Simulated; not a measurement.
# Rb2Na2Sb2, HSE06: a self-consistent calculation at fixed positions

Program: an electronic-structure code (development build), plane waves with its own PAW datasets. The cell is a known structure type with other elements put in, at an estimated volume. It was generated, and needn't be a real material.

## Input

Lengths are in Å, energies in eV and positions fractional. Keys for the starting density, mixing and convergence are left out.

```yaml
crystal:
  lattice:
    - [4.9757, 0.0, 0.0]
    - [0.0, 4.9757, 0.0]
    - [0.0, 0.0, 8.481024]
  atoms:
    - { symbol: Rb, position: [0.0, 0.0, 0.0] }
    - { symbol: Rb, position: [0.5, 0.5, 0.0] }
    - { symbol: Na, position: [0.5, 0.0, 0.6456] }
    - { symbol: Na, position: [0.0, 0.5, 0.3544] }
    - { symbol: Sb, position: [0.5, 0.0, 0.2001] }
    - { symbol: Sb, position: [0.0, 0.5, 0.7999] }
kpoints:
  mp_grid: { grid: [2, 2, 1], shift: [0, 0, 0] }
magnetization:
  spin_polarized: false
scf:
  occupations: { method: fermi_dirac, width: 0.0234 }
hamiltonian:
  pseudopotentials: { kind: paw }
  xc: hse06
basis:
  ecutwfc: 420
```

## Result

The hybrid ran on the mesh above. Its free energy and density were then corrected to a 4×4×2 mesh, by adding the change that a PBE run showed between the two meshes.

- Free energy: -22487.0744 eV per cell, -3747.8457 eV per atom (its zero depends on the PAW datasets)
- Valence electrons: 66
- k-points at the start of the run: 3
- Spin: not polarised

Electrons near each atom are the smooth valence density's integral over a sphere (radii in Å: Rb 1.40, Na 1.40, Sb 1.40). The spheres may overlap, only waves up to 11 Å⁻¹ are summed, and the values aren't ionic charges.

| Atom | Electrons |
|---|---|
| Rb 1 | 7.66 |
| Rb 2 | 7.66 |
| Na 3 | 8.13 |
| Na 4 | 8.13 |
| Sb 5 | 13.17 |
| Sb 6 | 13.17 |

Long-wave Fourier components of the smooth valence density, as its integral over the cell times exp(-iG·r), in electrons:

| h k l | d, Å | Re | Im |
|---|---|---|---|
| 0 0 1 | 8.481 | 14.1 | 0.00 |
| 0 1 1 | 4.292 | 0.00 | -9.95 |
| 0 1 -1 | 4.292 | 0.00 | 9.95 |
| 1 0 1 | 4.292 | 0.00 | 9.95 |
| 1 0 -1 | 4.292 | 0.00 | -9.95 |
| 0 0 2 | 4.240 | -10.3 | 0.00 |
| 1 1 0 | 3.518 | -24.2 | 0.00 |
| 1 -1 0 | 3.518 | -24.2 | 0.00 |
| 1 1 1 | 3.250 | 11.5 | 0.00 |
| 1 1 -1 | 3.250 | 11.5 | 0.00 |
| 1 -1 1 | 3.250 | 11.5 | 0.00 |
| 1 -1 -1 | 3.250 | 11.5 | 0.00 |
| 0 1 2 | 3.227 | 0.00 | -24.3 |
| 0 1 -2 | 3.227 | 0.00 | 24.3 |

This state isn't known to be the ground state.
